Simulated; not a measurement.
# Pb2Cr4Se8, LDA: a self-consistent calculation at fixed positions

Program: an electronic-structure code (development build), plane waves with its own PAW datasets. The cell is a known structure type with other elements put in, at an estimated volume. It was generated, and needn't be a real material.

## Input

Lengths are in Å, energies in eV and positions fractional. Keys for the starting density, mixing and convergence are left out.

```yaml
crystal:
  lattice:
    - [0.0, 5.44182, 5.44182]
    - [5.44182, 0.0, 5.44182]
    - [5.44182, 5.44182, 0.0]
  atoms:
    - { symbol: Pb, position: [0.0, 0.0, 0.0] }
    - { symbol: Pb, position: [0.25, 0.25, 0.25] }
    - { symbol: Cr, position: [0.625, 0.625, 0.625] }
    - { symbol: Cr, position: [0.125, 0.625, 0.625] }
    - { symbol: Cr, position: [0.625, 0.625, 0.125] }
    - { symbol: Cr, position: [0.625, 0.125, 0.625] }
    - { symbol: Se, position: [0.3894, 0.3894, 0.3894] }
    - { symbol: Se, position: [0.4182, 0.8606, 0.8606] }
    - { symbol: Se, position: [0.3894, 0.3894, 0.8318] }
    - { symbol: Se, position: [0.8606, 0.4182, 0.8606] }
    - { symbol: Se, position: [0.8318, 0.3894, 0.3894] }
    - { symbol: Se, position: [0.8606, 0.8606, 0.8606] }
    - { symbol: Se, position: [0.3894, 0.8318, 0.3894] }
    - { symbol: Se, position: [0.8606, 0.8606, 0.4182] }
kpoints:
  mp_grid: { grid: [3, 3, 3], shift: [0.0, 0.0, 0.0] }
magnetization:
  spin_polarized: false
scf:
  occupations: { method: fermi_dirac }
  lower_state_search: "off"
hamiltonian:
  pseudopotentials: { kind: paw }
  xc: lda
basis:
  ecutwfc: 420
```

## Result

- Free energy: -79562.5557 eV per cell, -5683.0397 eV per atom (its zero depends on the PAW datasets)
- Energy extrapolated to zero smearing: -79562.0903 eV per cell
- Valence electrons: 212
- k-points at the start of the run: 4
- Spin: not polarised

Electrons near each atom are the smooth valence density's integral over a sphere (radii in Å: Pb 1.40, Cr 1.40, Se 1.40). The spheres may overlap, only waves up to 11 Å⁻¹ are summed, and the values aren't ionic charges.

| Atom | Electrons |
|---|---|
| Pb 1 | 12.15 |
| Pb 2 | 12.15 |
| Cr 3 | 13.27 |
| Cr 4 | 13.27 |
| Cr 5 | 13.27 |
| Cr 6 | 13.27 |
| Se 7 | 15.10 |
| Se 8 | 15.10 |
| Se 9 | 15.10 |
| Se 10 | 15.10 |
| Se 11 | 15.10 |
| Se 12 | 15.10 |
| Se 13 | 15.10 |
| Se 14 | 15.10 |

Long-wave Fourier components of the smooth valence density, as its integral over the cell times exp(-iG·r), in electrons:

| h k l | d, Å | Re | Im |
|---|---|---|---|
| 0 1 0 | 6.284 | -17.0 | 17.0 |
| 1 0 0 | 6.284 | -17.0 | 17.0 |
| 1 1 1 | 6.284 | -17.0 | -17.0 |
| 0 0 1 | 6.284 | -17.0 | 17.0 |
| 1 1 2 | 3.848 | 21.6 | 0.00 |
| 1 2 1 | 3.848 | 21.6 | 0.00 |
| 1 -1 0 | 3.848 | 21.6 | 0.00 |
| 2 1 1 | 3.848 | 21.6 | 0.00 |
| 0 1 -1 | 3.848 | 21.6 | 0.00 |
| 1 0 -1 | 3.848 | 21.6 | 0.00 |
| 0 2 1 | 3.281 | 19.1 | 19.1 |
| 2 0 1 | 3.281 | 19.1 | 19.1 |
| 1 2 0 | 3.281 | 19.1 | 19.1 |
| 1 2 2 | 3.281 | 19.1 | -19.1 |

This state isn't known to be the ground state.
